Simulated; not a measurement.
# Ca2Cu2O4, PBE: a self-consistent calculation at fixed positions

Program: an electronic-structure code (development build), plane waves with its own PAW datasets. The cell matches entry 1525980 of the Crystallography Open Database, at 0.974 times its volume per atom.

## Input

Lengths are in Å, energies in eV and positions fractional. Keys for the starting density, mixing and convergence are left out.

```yaml
crystal:
  lattice:
    - [3.86271481, 3.86271481, 0.0]
    - [0.0, 3.86271481, 3.18275013]
    - [3.86271481, 0.0, 3.18275013]
  atoms:
    - { symbol: Ca, position: [0.25, 0.25, 0.25] }
    - { symbol: Ca, position: [0.75, 0.75, 0.75] }
    - { symbol: Cu, position: [0.0, 0.0, 0.0], spin: 1, spin_axis: [-0.49999, -0.86603, 0.0] }
    - { symbol: Cu, position: [0.5, 0.5, 0.5], spin: 1, spin_axis: [1.0, 1.0e-05, 0.0] }
    - { symbol: O, position: [0.25, 0.25, 0.75] }
    - { symbol: O, position: [0.75, 0.75, 0.25] }
    - { symbol: O, position: [0.25, 0.75, 0.25] }
    - { symbol: O, position: [0.75, 0.25, 0.75] }
kpoints:
  mp_grid: { grid: [4, 4, 4], shift: [0.0, 0.5, 0.5] }
magnetization:
  noncollinear: true
  spin_orbit: false
scf:
  occupations: { method: cold, width: 0.025 }
hamiltonian:
  pseudopotentials: { kind: paw }
  xc: pbe
basis:
  ecutwfc: 420
```

## Result

- Free energy: -19158.0296 eV per cell, -2394.7537 eV per atom (its zero depends on the PAW datasets)
- Energy extrapolated to zero smearing: -19158.0292 eV per cell
- Valence electrons: 82
- k-points at the start of the run: 11
- Spin: spinor wavefunctions
- Total spin moment of the cell: about (0.0, 0.0, 0.0) μB

Electrons near each atom are the smooth valence density's integral over a sphere (radii in Å: Ca 1.40, Cu 1.40, O 0.95). The spheres may overlap, only waves up to 11 Å⁻¹ are summed, and the values aren't ionic charges. The spin moments are the program's own, under a smooth weight round each atom that overlaps its neighbours', so an atom can show some of a neighbour's spin and they needn't add up to the total.

| Atom | Electrons | Spin moment (x, y, z), μB |
|---|---|---|
| Ca 1 | 8.58 | 0.00, 0.00, 0.00 |
| Ca 2 | 8.58 | 0.00, 0.00, 0.00 |
| Cu 3 | 19.19 | -0.09, -0.05, 0.00 |
| Cu 4 | 19.19 | 0.09, 0.05, 0.00 |
| O 5 | 5.68 | 0.00, 0.00, 0.00 |
| O 6 | 5.68 | 0.00, 0.00, 0.00 |
| O 7 | 5.68 | 0.00, 0.00, 0.00 |
| O 8 | 5.68 | 0.00, 0.00, 0.00 |

Long-wave Fourier components of the smooth valence density, as its integral over the cell times exp(-iG·r), in electrons:

| h k l | d, Å | Re | Im |
|---|---|---|---|
| 1 0 1 | 3.863 | 18.1 | 0.00 |
| 1 1 0 | 3.863 | 18.1 | 0.00 |
| 0 1 1 | 3.183 | 36.5 | 0.00 |
| 0 1 -1 | 2.731 | 21.1 | 0.00 |
| 2 1 1 | 2.731 | 21.1 | 0.00 |
| 1 0 -1 | 2.456 | 35.4 | 0.00 |
| 1 1 2 | 2.456 | 35.4 | 0.00 |
| 1 2 1 | 2.456 | 35.4 | 0.00 |
| 1 -1 0 | 2.456 | 35.4 | 0.00 |
| 0 0 2 | 2.073 | 3.21 | 0.00 |
| 0 2 0 | 2.073 | 3.21 | 0.00 |
| 2 0 0 | 2.073 | 3.21 | 0.00 |
| 2 2 2 | 2.073 | 3.21 | 0.00 |
| 2 0 2 | 1.931 | 40.5 | 0.00 |

This state isn't known to be the ground state.
